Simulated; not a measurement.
# S4Ho2, r2SCAN: a self-consistent calculation at fixed positions

Program: an electronic-structure code (development build), plane waves with its own PAW datasets. The cell is disordered. It was generated, and needn't be a real material.

## Input

Lengths are in Å, energies in eV and positions fractional. Keys for the starting density, mixing and convergence are left out.

```yaml
crystal:
  lattice:
    - [5.277894, -0.605297, -1.23074]
    - [-0.343693, 4.613264, -0.339912]
    - [0.118465, -0.731737, 5.77002]
  atoms:
    - { symbol: S, position: [0.39812, 0.556328, 0.578275] }
    - { symbol: S, position: [0.911377, 0.641342, 0.340818] }
    - { symbol: Ho, position: [0.924796, 0.891143, 0.855766] }
    - { symbol: Ho, position: [0.556203, 0.058048, 0.280003] }
    - { symbol: S, position: [0.432677, 0.077448, 0.755631] }
    - { symbol: S, position: [0.273746, 0.48476, 0.944076] }
kpoints:
  mp_grid: { grid: [4, 4, 3], shift: [0.5, 0.5, 0.5] }
magnetization:
  spin_polarized: false
scf:
  occupations: { method: gaussian, width: 0.1509 }
  lower_state_search: standard
hamiltonian:
  pseudopotentials: { kind: paw }
  xc: r2scan
basis:
  ecutwfc: 500
```

## Result

- Free energy: -26284.9152 eV per cell, -4380.8192 eV per atom (its zero depends on the PAW datasets)
- Energy extrapolated to zero smearing: -26284.6968 eV per cell
- Valence electrons: 66
- k-points at the start of the run: 24
- Spin: not polarised

Electrons near each atom are the smooth valence density's integral over a sphere (radii in Å: S 1.32, Ho 1.40). The spheres may overlap, only waves up to 11 Å⁻¹ are summed, and the values aren't ionic charges.

| Atom | Electrons |
|---|---|
| S 1 | 5.27 |
| S 2 | 5.24 |
| Ho 3 | 18.80 |
| Ho 4 | 18.80 |
| S 5 | 5.37 |
| S 6 | 5.33 |

Long-wave Fourier components of the smooth valence density, as its integral over the cell times exp(-iG·r), in electrons:

| h k l | d, Å | Re | Im |
|---|---|---|---|
| 0 0 1 | 5.547 | 5.48 | 0.98 |
| 1 0 0 | 5.233 | -5.42 | 7.41 |
| 0 1 0 | 4.443 | 21.2 | 7.07 |
| 1 0 -1 | 4.339 | 6.43 | -17.7 |
| 0 1 -1 | 3.958 | 15.4 | 6.37 |
| 1 -1 0 | 3.807 | -0.16 | -3.48 |
| 1 0 1 | 3.431 | 15.3 | 18.2 |
| 1 -1 1 | 3.193 | 10.3 | 24.5 |
| 0 1 1 | 3.123 | -4.03 | 1.68 |
| 1 1 -1 | 3.122 | 6.28 | -7.95 |
| 1 -1 -1 | 3.087 | 10.2 | -23.4 |
| 1 1 0 | 3.080 | -7.52 | 26.2 |
| 0 0 2 | 2.773 | -15.2 | 19.1 |
| 1 0 -2 | 2.725 | 16.2 | -17.0 |

This state isn't known to be the ground state.
